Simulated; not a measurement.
# LaNiGa3, PBE0: a self-consistent calculation at fixed positions

Program: an electronic-structure code (development build), plane waves with its own PAW datasets. The cell is a known structure type with other elements put in, then strained and with its atoms displaced. It was generated, and needn't be a real material.

## Input

Lengths are in Å, energies in eV and positions fractional. Keys for the starting density, mixing and convergence are left out.

```yaml
crystal:
  lattice:
    - [-0.043852, 4.383613, -0.07261]
    - [4.065903, -0.043852, 0.012861]
    - [1.995341, 2.25843, -5.138085]
  atoms:
    - { symbol: La, position: [0.122044, 0.134064, 0.741081] }
    - { symbol: Ni, position: [0.534236, 0.520047, 0.950771], spin: 2.0 }
    - { symbol: Ga, position: [0.872201, 0.365204, 0.247432] }
    - { symbol: Ga, position: [0.379747, 0.879553, 0.248969] }
    - { symbol: Ga, position: [0.779114, 0.772896, 0.4994] }
kpoints:
  mp_grid: { grid: [5, 5, 4], shift: [0, 0, 0] }
magnetization:
  spin_polarized: true
scf:
  occupations: { method: fermi_dirac }
hamiltonian:
  pseudopotentials: { kind: paw }
  xc: pbe0
basis:
  ecutwfc: 420
```

## Result

- Free energy: -23444.1638 eV per cell, -4688.8328 eV per atom (its zero depends on the PAW datasets)
- Energy extrapolated to zero smearing: -23444.1576 eV per cell
- Valence electrons: 68
- k-points at the start of the run: 51
- Spin: collinear
- Total spin moment of the cell: about 0.8 μB

Electrons near each atom are the smooth valence density's integral over a sphere (radii in Å: La 1.40, Ni 1.38, Ga 1.40). The spheres may overlap, only waves up to 11 Å⁻¹ are summed, and the values aren't ionic charges. The spin moments are the program's own, from other spheres that don't overlap.

| Atom | Electrons | Spin moment, μB |
|---|---|---|
| La 1 | 8.22 | 0.00 |
| Ni 2 | 17.65 | 0.85 |
| Ga 3 | 12.26 | -0.01 |
| Ga 4 | 12.21 | 0.00 |
| Ga 5 | 12.51 | -0.01 |

Long-wave Fourier components of the smooth valence density, as its integral over the cell times exp(-iG·r), in electrons:

| h k l | d, Å | Re | Im |
|---|---|---|---|
| 0 0 1 | 5.106 | 4.04 | -10.1 |
| 1 0 1 | 4.076 | -12.8 | -6.77 |
| 1 0 0 | 3.978 | -9.08 | 9.77 |
| 0 1 0 | 3.784 | -9.09 | 7.20 |
| 0 1 1 | 3.769 | -13.0 | -9.66 |
| 1 -1 0 | 3.011 | 8.37 | -0.87 |
| 1 1 1 | 2.950 | 7.82 | -3.64 |
| 1 0 2 | 2.733 | -12.6 | 5.03 |
| 1 0 -1 | 2.645 | -15.1 | -4.23 |
| 1 -1 1 | 2.625 | 3.73 | 22.9 |
| 0 1 -1 | 2.617 | -14.6 | -4.36 |
| 0 1 2 | 2.603 | -12.8 | 4.93 |
| 1 1 2 | 2.575 | 3.38 | 25.5 |
| 1 -1 -1 | 2.563 | 2.71 | -23.9 |

This state isn't known to be the ground state.
